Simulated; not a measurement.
# Au2O2Cs6, r2SCAN: a self-consistent calculation at fixed positions

Program: an electronic-structure code (development build), plane waves with its own PAW datasets. The cell matches entry 1510109 of the Crystallography Open Database, at 0.981 times its volume per atom.

## Input

Lengths are in Å, energies in eV and positions fractional. Keys for the starting density, mixing and convergence are left out.

```yaml
crystal:
  lattice:
    - [7.780074, 0.0, 0.0]
    - [-3.890037, 6.737743, 0.0]
    - [0.0, 0.0, 7.014984]
  atoms:
    - { symbol: Au, position: [0.6667, 0.3333, 0.25] }
    - { symbol: Au, position: [0.3334, 0.6667, 0.75] }
    - { symbol: O, position: [0.0, 0.0, 0.0] }
    - { symbol: O, position: [0.0, 0.0, 0.5] }
    - { symbol: Cs, position: [0.1598, 0.3196, 0.25] }
    - { symbol: Cs, position: [0.8402, 0.1598, 0.75] }
    - { symbol: Cs, position: [0.6804, 0.8402, 0.25] }
    - { symbol: Cs, position: [0.8402, 0.6804, 0.75] }
    - { symbol: Cs, position: [0.1598, 0.8402, 0.25] }
    - { symbol: Cs, position: [0.3196, 0.1598, 0.75] }
kpoints:
  mp_grid: { grid: [3, 3, 3], shift: [0.0, 0.0, 0.0] }
magnetization:
  spin_polarized: false
scf:
  occupations: { method: fermi_dirac, width: 0.0856 }
  lower_state_search: "off"
hamiltonian:
  pseudopotentials: { kind: paw }
  xc: r2scan
basis:
  ecutwfc: 500
```

## Result

- Free energy: -61583.0092 eV per cell, -6158.3009 eV per atom (its zero depends on the PAW datasets)
- Energy extrapolated to zero smearing: -61583.0092 eV per cell
- Valence electrons: 104
- k-points at the start of the run: 8
- Spin: not polarised

Electrons near each atom are the smooth valence density's integral over a sphere (radii in Å: Au 1.40, O 0.95, Cs 1.40). The spheres may overlap, only waves up to 11 Å⁻¹ are summed, and the values aren't ionic charges.

| Atom | Electrons |
|---|---|
| Au 1 | 17.78 |
| Au 2 | 17.78 |
| O 3 | 5.60 |
| O 4 | 5.60 |
| Cs 5 | 6.71 |
| Cs 6 | 6.71 |
| Cs 7 | 6.71 |
| Cs 8 | 6.71 |
| Cs 9 | 6.71 |
| Cs 10 | 6.71 |

Long-wave Fourier components of the smooth valence density, as its integral over the cell times exp(-iG·r), in electrons:

| h k l | d, Å | Re | Im |
|---|---|---|---|
| 0 1 0 | 6.738 | 3.84 | 0.00 |
| 1 0 0 | 6.738 | 3.83 | 0.01 |
| 1 -1 0 | 6.738 | 3.83 | 0.01 |
| 0 1 1 | 4.859 | -18.5 | 0.00 |
| 0 1 -1 | 4.859 | 18.5 | 0.00 |
| 1 0 1 | 4.859 | 18.5 | -0.01 |
| 1 0 -1 | 4.859 | -18.5 | 0.01 |
| 1 -1 1 | 4.859 | -18.5 | 0.01 |
| 1 -1 -1 | 4.859 | 18.5 | -0.01 |
| 1 1 0 | 3.890 | 30.5 | -0.01 |
| 1 -2 0 | 3.890 | 30.5 | -0.01 |
| 2 -1 0 | 3.890 | 30.5 | -0.02 |
| 0 0 2 | 3.507 | -40.0 | 0.00 |
| 0 2 0 | 3.369 | -14.0 | 0.00 |

This state isn't known to be the ground state.
